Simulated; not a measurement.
# Er2C4Cu2, PBE: a self-consistent calculation at fixed positions

Program: an electronic-structure code (development build), plane waves with its own PAW datasets. The cell is a known structure type with other elements put in, then strained and with its atoms displaced. It was generated, and needn't be a real material.

## Input

Lengths are in Å, energies in eV and positions fractional. Keys for the starting density, mixing and convergence are left out.

```yaml
crystal:
  lattice:
    - [3.277986, -0.012797, 0.017766]
    - [-0.012797, 3.310354, 0.012274]
    - [0.045057, 0.031128, 8.385117]
  atoms:
    - { symbol: Er, position: [0.270124, 0.248467, 0.237687] }
    - { symbol: Er, position: [0.735062, 0.690734, 0.734344] }
    - { symbol: C, position: [0.696072, 0.278547, 0.983615] }
    - { symbol: C, position: [0.257688, 0.734272, 0.991365] }
    - { symbol: C, position: [0.787685, 0.792015, 0.351671] }
    - { symbol: C, position: [0.257691, 0.303144, 0.655885] }
    - { symbol: Cu, position: [0.789683, 0.20971, 0.485225] }
    - { symbol: Cu, position: [0.221865, 0.742404, 0.509202] }
kpoints:
  mp_grid: { grid: [6, 5, 2], shift: [0.0, 0.0, 0.5] }
magnetization:
  spin_polarized: false
scf:
  occupations: { method: fermi_dirac }
  lower_state_search: "off"
hamiltonian:
  pseudopotentials: { kind: paw }
  xc: pbe
basis:
  ecutwfc: 420
```

## Result

- Free energy: -38415.6909 eV per cell, -4801.9614 eV per atom (its zero depends on the PAW datasets)
- Energy extrapolated to zero smearing: -38415.2775 eV per cell
- Valence electrons: 98
- k-points at the start of the run: 30
- Spin: not polarised

Electrons near each atom are the smooth valence density's integral over a sphere (radii in Å: Er 1.40, C 1.06, Cu 1.40). The spheres may overlap, only waves up to 11 Å⁻¹ are summed, and the values aren't ionic charges.

| Atom | Electrons |
|---|---|
| Er 1 | 20.28 |
| Er 2 | 20.59 |
| C 3 | 3.25 |
| C 4 | 3.22 |
| C 5 | 3.94 |
| C 6 | 3.89 |
| Cu 7 | 20.02 |
| Cu 8 | 20.02 |

Long-wave Fourier components of the smooth valence density, as its integral over the cell times exp(-iG·r), in electrons:

| h k l | d, Å | Re | Im |
|---|---|---|---|
| 0 0 1 | 8.385 | -33.7 | 0.04 |
| 0 0 2 | 4.192 | 1.91 | -3.92 |
| 0 1 0 | 3.310 | -3.29 | -0.49 |
| 1 0 0 | 3.278 | 2.57 | -0.37 |
| 0 1 1 | 3.087 | -29.7 | -10.3 |
| 0 1 -1 | 3.071 | 23.6 | 4.09 |
| 1 0 1 | 3.064 | -30.5 | -2.87 |
| 1 0 -1 | 3.042 | 15.8 | -2.13 |
| 0 0 3 | 2.795 | -18.2 | -0.57 |
| 0 1 2 | 2.607 | 7.98 | 4.44 |
| 1 0 2 | 2.596 | 0.56 | 1.06 |
| 0 1 -2 | 2.589 | 5.76 | -0.94 |
| 1 0 -2 | 2.569 | 14.8 | -1.46 |
| 1 -1 0 | 2.338 | 0.05 | -0.44 |

This state isn't known to be the ground state.
